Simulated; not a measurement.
# YbN, a composed functional: a self-consistent calculation at fixed positions

Program: an electronic-structure code (development build), plane waves with its own PAW datasets. The cell is a known structure type with other elements put in, then strained and with its atoms displaced. It was generated, and needn't be a real material.

## Input

Lengths are in Å, energies in eV and positions fractional. Keys for the starting density, mixing and convergence are left out.

```yaml
crystal:
  lattice:
    - [0.010121, 2.444858, 2.432872]
    - [2.391597, 0.033009, 2.409983]
    - [2.369442, 2.399814, 0.055165]
  atoms:
    - { symbol: Yb, position: [0.043696, 0.938142, 0.914652] }
    - { symbol: "N", position: [0.618025, 0.487844, 0.372737] }
kpoints:
  mp_grid: { grid: [6, 7, 7], shift: [0.0, 0.0, 0.5] }
magnetization:
  spin_polarized: false
scf:
  occupations: { method: fermi_dirac }
  lower_state_search: "off"
hamiltonian:
  pseudopotentials: { kind: paw }
  xc: { exchange: { b88: 0.4, pbe: 0.6 }, correlation: pbe }
basis:
  ecutwfc: 420
```

## Result

- Free energy: -14195.1283 eV per cell, -7097.5641 eV per atom (its zero depends on the PAW datasets)
- Energy extrapolated to zero smearing: -14195.0616 eV per cell
- Valence electrons: 29
- k-points at the start of the run: 148
- Spin: not polarised

Electrons near each atom are the smooth valence density's integral over a sphere (radii in Å: Yb 1.40, N 1.02). The spheres may overlap, only waves up to 11 Å⁻¹ are summed, and the values aren't ionic charges.

| Atom | Electrons |
|---|---|
| Yb 1 | 22.34 |
| N 2 | 4.87 |

Long-wave Fourier components of the smooth valence density, as its integral over the cell times exp(-iG·r), in electrons:

| h k l | d, Å | Re | Im |
|---|---|---|---|
| 1 1 1 | 2.799 | 9.23 | 9.07 |
| 1 0 0 | 2.783 | 12.6 | -2.02 |
| 0 1 0 | 2.749 | 11.1 | 5.63 |
| 0 0 1 | 2.715 | 11.0 | 5.57 |
| 1 0 1 | 2.405 | 16.4 | 3.78 |
| 1 1 0 | 2.393 | 16.0 | -0.17 |
| 0 1 1 | 2.375 | 10.1 | 13.2 |
| 2 1 1 | 1.724 | 10.3 | 2.73 |
| 1 2 1 | 1.697 | 6.26 | 8.54 |
| 1 -1 0 | 1.694 | 8.50 | -6.92 |
| 1 1 2 | 1.685 | 4.39 | 9.92 |
| 1 0 -1 | 1.674 | 6.50 | -8.18 |
| 0 1 -1 | 1.669 | 10.3 | -2.29 |
| 2 0 1 | 1.461 | 6.84 | 0.48 |

This state isn't known to be the ground state.
